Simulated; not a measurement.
# GaPd, r2SCANh: a self-consistent calculation at fixed positions

Program: an electronic-structure code (development build), plane waves with its own PAW datasets. The cell is a crystal's, with a point defect. It was generated, and needn't be a real material.

## Input

Lengths are in Å, energies in eV and positions fractional. Keys for the starting density, mixing and convergence are left out.

```yaml
crystal:
  lattice:
    - [2.971542, -0.013991, 0.000399]
    - [-0.013991, 3.006846, 0.036371]
    - [0.000399, 0.036371, 2.955044]
  atoms:
    - { symbol: Ga, position: [0.006764, 0.072559, 0.921251] }
    - { symbol: Pd, position: [0.48362, 0.495302, 0.470155] }
kpoints:
  mp_grid: { grid: [4, 4, 4], shift: [0, 0, 0] }
magnetization:
  spin_polarized: false
scf:
  occupations: { method: fermi_dirac }
hamiltonian:
  pseudopotentials: { kind: paw }
  xc: r2scanh
basis:
  ecutwfc: 500
```

## Result

The hybrid ran on the mesh above. Its free energy and density were then corrected to a 6×6×6 mesh, by adding the change that an r2SCAN run showed between the two meshes.

- Free energy: -10775.9049 eV per cell, -5387.9524 eV per atom (its zero depends on the PAW datasets)
- Valence electrons: 31
- k-points at the start of the run: 36
- Spin: not polarised

Electrons near each atom are the smooth valence density's integral over a sphere (radii in Å: Ga 1.40, Pd 1.40). The spheres may overlap, only waves up to 11 Å⁻¹ are summed, and the values aren't ionic charges.

| Atom | Electrons |
|---|---|
| Ga 1 | 12.58 |
| Pd 2 | 17.75 |

Long-wave Fourier components of the smooth valence density, as the integral over the cell of the density times exp(-iG·r), in electrons:

| h k l | d, Å | Re | Im |
|---|---|---|---|
| 0 1 0 | 3.006 | -3.56 | -4.40 |
| 1 0 0 | 2.971 | -2.53 | -1.59 |
| 0 0 1 | 2.954 | -3.45 | 2.15 |
| 0 1 1 | 2.133 | 15.2 | 2.03 |
| 1 -1 0 | 2.123 | 14.7 | 3.50 |
| 1 1 0 | 2.103 | 14.2 | -2.39 |
| 1 0 1 | 2.095 | 14.0 | 5.40 |
| 1 0 -1 | 2.095 | 14.0 | -4.34 |
| 0 1 -1 | 2.082 | 11.9 | -7.03 |
| 1 -1 -1 | 1.738 | 0.38 | 0.16 |
| 1 1 1 | 1.728 | 0.69 | -1.84 |
| 1 -1 1 | 1.710 | -1.71 | 3.36 |
| 1 1 -1 | 1.700 | -2.26 | -4.78 |
| 0 2 0 | 1.503 | 7.53 | -4.03 |

This state isn't known to be the ground state.
